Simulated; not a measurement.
# Ir6Mo2, r2SCAN: a self-consistent calculation at fixed positions

Program: an electronic-structure code (development build), plane waves with its own PAW datasets. The cell is strained, with displaced atoms. It was generated, and needn't be a real material.

## Input

Lengths are in Å, energies in eV and positions fractional. Keys for the starting density, mixing and convergence are left out.

```yaml
crystal:
  lattice:
    - [2.846221, 4.940505, -0.145878]
    - [-2.642248, 4.822741, -0.143665]
    - [-0.001769, -0.133594, 4.445392]
  atoms:
    - { symbol: Ir, position: [0.828974, 0.836022, 0.239934] }
    - { symbol: Ir, position: [0.174136, 0.690912, 0.729227] }
    - { symbol: Ir, position: [0.326731, 0.817037, 0.272545] }
    - { symbol: Ir, position: [0.164074, 0.14119, 0.731708] }
    - { symbol: Ir, position: [0.833661, 0.300274, 0.209324] }
    - { symbol: Ir, position: [0.632179, 0.191254, 0.759334] }
    - { symbol: Mo, position: [0.328088, 0.340179, 0.186923] }
    - { symbol: Mo, position: [0.671835, 0.638391, 0.717132] }
kpoints:
  mp_grid: { grid: [4, 4, 4], shift: [0.0, 0.5, 0.0] }
magnetization:
  spin_polarized: false
scf:
  occupations: { method: fermi_dirac }
  lower_state_search: "off"
hamiltonian:
  pseudopotentials: { kind: paw }
  xc: r2scan
basis:
  ecutwfc: 500
```

## Result

- Free energy: -81628.2182 eV per cell, -10203.5273 eV per atom (its zero depends on the PAW datasets)
- Energy extrapolated to zero smearing: -81628.1315 eV per cell
- Valence electrons: 130
- k-points at the start of the run: 32
- Spin: not polarised

Electrons near each atom are the smooth valence density's integral over a sphere (radii in Å: Ir 1.40, Mo 1.40). The spheres may overlap, only waves up to 11 Å⁻¹ are summed, and the values aren't ionic charges.

| Atom | Electrons |
|---|---|
| Ir 1 | 16.13 |
| Ir 2 | 16.35 |
| Ir 3 | 16.35 |
| Ir 4 | 16.31 |
| Ir 5 | 16.28 |
| Ir 6 | 16.35 |
| Mo 7 | 12.85 |
| Mo 8 | 12.77 |

Long-wave Fourier components of the smooth valence density, as its integral over the cell times exp(-iG·r), in electrons:

| h k l | d, Å | Re | Im |
|---|---|---|---|
| 1 1 0 | 4.872 | 11.7 | -0.16 |
| 1 0 0 | 4.868 | 0.82 | -2.04 |
| 0 1 0 | 4.695 | 4.03 | -0.27 |
| 0 0 1 | 4.439 | 1.74 | 0.94 |
| 1 1 -1 | 3.383 | -0.57 | 4.08 |
| 1 0 -1 | 3.329 | -5.87 | 5.28 |
| 0 1 -1 | 3.275 | -6.50 | -7.40 |
| 1 0 1 | 3.234 | 5.74 | 0.21 |
| 1 1 1 | 3.188 | -0.83 | 5.66 |
| 0 1 1 | 3.179 | 2.88 | -9.22 |
| 2 1 0 | 2.848 | -4.24 | -5.94 |
| 1 2 0 | 2.744 | -3.16 | -0.25 |
| 1 -1 0 | 2.742 | -3.66 | -3.64 |
| 2 1 -1 | 2.455 | -1.71 | 0.06 |

This state isn't known to be the ground state.
